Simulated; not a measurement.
# Cr5Ce, LDA: a self-consistent calculation at fixed positions

Program: an electronic-structure code (development build), plane waves with its own PAW datasets. The cell is a known structure type with other elements put in, at an estimated volume. It was generated, and needn't be a real material.

## Input

Lengths are in Å, energies in eV and positions fractional. Keys for the starting density, mixing and convergence are left out.

```yaml
crystal:
  lattice:
    - [5.1204322, 0.0, 0.0]
    - [-2.5602166, 4.43442437, 0.0]
    - [0.0, 0.0, 4.2025106]
  atoms:
    - { symbol: Cr, position: [0.5, 0.0, 0.5] }
    - { symbol: Cr, position: [0.5, 0.5, 0.5] }
    - { symbol: Cr, position: [0.0, 0.5, 0.5] }
    - { symbol: Ce, position: [0.0, 0.0, 0.0] }
    - { symbol: Cr, position: [0.3333, 0.6667, 0.0] }
    - { symbol: Cr, position: [0.6666, 0.3333, 0.0] }
kpoints:
  mp_grid: { grid: [4, 4, 4], shift: [0.0, 0.0, 0.0] }
magnetization:
  spin_polarized: false
scf:
  occupations: { method: gaussian, width: 0.0925 }
  lower_state_search: "off"
hamiltonian:
  pseudopotentials: { kind: paw }
  xc: lda
basis:
  ecutwfc: 420
```

## Result

- Free energy: -23009.5471 eV per cell, -3834.9245 eV per atom (its zero depends on the PAW datasets)
- Energy extrapolated to zero smearing: -23009.5227 eV per cell
- Valence electrons: 82
- k-points at the start of the run: 21
- Spin: not polarised

Electrons near each atom are the smooth valence density's integral over a sphere (radii in Å: Cr 1.40, Ce 1.40). The spheres may overlap, only waves up to 11 Å⁻¹ are summed, and the values aren't ionic charges.

| Atom | Electrons |
|---|---|
| Cr 1 | 13.62 |
| Cr 2 | 13.62 |
| Cr 3 | 13.62 |
| Ce 4 | 9.43 |
| Cr 5 | 13.60 |
| Cr 6 | 13.60 |

Long-wave Fourier components of the smooth valence density, as its integral over the cell times exp(-iG·r), in electrons:

| h k l | d, Å | Re | Im |
|---|---|---|---|
| 0 1 0 | 4.434 | -15.5 | 0.00 |
| 1 0 0 | 4.434 | -15.5 | 0.00 |
| 1 -1 0 | 4.434 | -15.5 | 0.00 |
| 0 0 1 | 4.202 | -4.11 | 0.00 |
| 0 1 1 | 3.050 | 4.67 | 0.00 |
| 0 1 -1 | 3.050 | 4.67 | 0.00 |
| 1 0 1 | 3.050 | 4.67 | 0.00 |
| 1 0 -1 | 3.050 | 4.67 | 0.00 |
| 1 -1 1 | 3.050 | 4.67 | 0.00 |
| 1 -1 -1 | 3.050 | 4.67 | 0.00 |
| 1 1 0 | 2.560 | 11.6 | 0.01 |
| 1 -2 0 | 2.560 | 11.6 | 0.01 |
| 2 -1 0 | 2.560 | 11.6 | 0.01 |
| 0 2 0 | 2.217 | 16.8 | 0.00 |

This state isn't known to be the ground state.
